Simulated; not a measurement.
# VH, PBE: a self-consistent calculation at fixed positions

Program: an electronic-structure code (development build), plane waves with its own PAW datasets. The cell is a crystal's, with a point defect. It was generated, and needn't be a real material.

## Input

Lengths are in Å, energies in eV and positions fractional. Keys for the starting density, mixing and convergence are left out.

```yaml
crystal:
  lattice:
    - [2.257472, 1.47526, 0.024263]
    - [2.283796, -1.514395, -0.018742]
    - [0.429763, -0.067392, -4.442151]
  atoms:
    - { symbol: V, position: [0.967668, 0.134258, 0.058746] }
    - { symbol: H, position: [0.780616, 0.778355, 0.749189] }
kpoints:
  mp_grid: { grid: [7, 7, 4], shift: [0.5, 0.0, 0.0] }
magnetization:
  spin_polarized: false
scf:
  occupations: { method: gaussian, width: 0.0357 }
  lower_state_search: "off"
hamiltonian:
  pseudopotentials: { kind: paw }
  xc: pbe
basis:
  ecutwfc: 420
```

## Result

- Free energy: -2926.3893 eV per cell, -1463.1946 eV per atom (its zero depends on the PAW datasets)
- Energy extrapolated to zero smearing: -2926.3878 eV per cell
- Valence electrons: 14
- k-points at the start of the run: 99
- Spin: not polarised

Electrons near each atom are the smooth valence density's integral over a sphere (radii in Å: V 1.40, H 0.66). The spheres may overlap, only waves up to 11 Å⁻¹ are summed, and the values aren't ionic charges.

| Atom | Electrons |
|---|---|
| V 1 | 11.91 |
| H 2 | 0.60 |

Long-wave Fourier components of the smooth valence density, as its integral over the cell times exp(-iG·r), in electrons:

| h k l | d, Å | Re | Im |
|---|---|---|---|
| 0 0 1 | 4.441 | 9.67 | -2.88 |
| 0 1 0 | 2.510 | 4.74 | -4.69 |
| 1 0 0 | 2.476 | 6.89 | 1.95 |
| 0 1 1 | 2.261 | 1.80 | -5.94 |
| 1 1 0 | 2.260 | 4.63 | -3.57 |
| 0 0 2 | 2.221 | 4.44 | -4.48 |
| 1 0 1 | 2.189 | 5.72 | -0.85 |
| 1 0 -1 | 2.138 | 5.66 | 3.21 |
| 0 1 -1 | 2.117 | 5.87 | -2.86 |
| 1 1 1 | 2.096 | 2.97 | -5.40 |
| 1 1 -1 | 1.941 | 5.42 | -1.09 |
| 0 1 2 | 1.730 | -0.17 | -5.15 |
| 1 0 2 | 1.677 | 3.86 | -2.63 |
| 1 1 2 | 1.665 | 1.10 | -4.59 |

This state isn't known to be the ground state.
